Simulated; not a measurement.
# Ir6Sn5B2, PBE +U: a self-consistent calculation at fixed positions

Program: an electronic-structure code (development build), plane waves with its own PAW datasets. The cell is disordered. It was generated, and needn't be a real material.

## Input

Lengths are in Å, energies in eV and positions fractional. Keys for the starting density, mixing and convergence are left out.

```yaml
crystal:
  lattice:
    - [6.794838, -0.357985, 0.016732]
    - [-0.327301, 5.683171, 1.595972]
    - [0.372553, 0.550297, 5.896943]
  atoms:
    - { symbol: Ir, position: [0.910458, 0.321411, 0.917937] }
    - { symbol: Ir, position: [0.013724, 0.997119, 0.683094] }
    - { symbol: Ir, position: [0.874378, 0.899842, 0.305146] }
    - { symbol: Ir, position: [0.553678, 0.314127, 0.146871] }
    - { symbol: Ir, position: [0.08094, 0.644649, 0.09858] }
    - { symbol: Ir, position: [0.36594, 0.916712, 0.514638] }
    - { symbol: Sn, position: [0.244627, 0.110008, 0.991094] }
    - { symbol: Sn, position: [0.462921, 0.735182, 0.174351] }
    - { symbol: Sn, position: [0.601617, 0.545197, 0.611779] }
    - { symbol: Sn, position: [0.196731, 0.459034, 0.545965] }
    - { symbol: Sn, position: [0.636685, 0.069779, 0.757671] }
    - { symbol: B, position: [0.326929, 0.549501, 0.864862] }
    - { symbol: B, position: [0.764976, 0.670685, 0.898845] }
kpoints:
  mp_grid: { grid: [3, 4, 3], shift: [0.5, 0.0, 0.0] }
magnetization:
  spin_polarized: true
scf:
  occupations: { method: gaussian, width: 0.1723 }
hamiltonian:
  pseudopotentials: { kind: paw }
  xc: pbe
  hubbard:
    projectors: all-electron-ortho-atomic
    sites: [{ species: Ir, l: d, u_eff: 0.96 }]
basis:
  ecutwfc: 420
```

## Result

- Free energy: -102030.0127 eV per cell, -7848.4625 eV per atom (its zero depends on the PAW datasets)
- Energy extrapolated to zero smearing: -102029.9420 eV per cell
- Valence electrons: 178
- k-points at the start of the run: 19
- Spin: collinear, with every site's spin moment under 0.01 μB

Electrons near each atom are the smooth valence density's integral over a sphere (radii in Å: Ir 1.40, Sn 1.40, B 1.15). The spheres may overlap, only waves up to 11 Å⁻¹ are summed, and the values aren't ionic charges.

| Atom | Electrons |
|---|---|
| Ir 1 | 16.11 |
| Ir 2 | 16.04 |
| Ir 3 | 15.82 |
| Ir 4 | 15.98 |
| Ir 5 | 16.05 |
| Ir 6 | 16.07 |
| Sn 7 | 12.59 |
| Sn 8 | 12.68 |
| Sn 9 | 12.62 |
| Sn 10 | 12.61 |
| Sn 11 | 12.57 |
| B 12 | 2.73 |
| B 13 | 2.65 |

Long-wave Fourier components of the smooth valence density, as its integral over the cell times exp(-iG·r), in electrons:

| h k l | d, Å | Re | Im |
|---|---|---|---|
| 1 0 0 | 6.729 | 1.23 | -5.93 |
| 0 0 1 | 5.520 | 8.70 | 3.99 |
| 0 1 0 | 5.478 | 10.4 | 3.34 |
| 0 1 1 | 4.872 | 9.03 | -10.4 |
| 1 -1 0 | 4.562 | -1.86 | -0.02 |
| 1 0 1 | 4.505 | 6.19 | 12.9 |
| 1 0 -1 | 4.064 | 12.8 | -3.66 |
| 1 -1 -1 | 4.000 | -6.04 | -10.1 |
| 1 1 0 | 3.992 | 14.1 | 1.52 |
| 1 1 1 | 3.895 | 15.5 | 0.71 |
| 2 0 0 | 3.365 | 19.7 | -4.05 |
| 0 1 -1 | 3.331 | -26.2 | -22.7 |
| 1 -1 1 | 3.175 | -20.0 | -10.6 |
| 2 -1 0 | 3.058 | 6.81 | 15.7 |

This state isn't known to be the ground state.
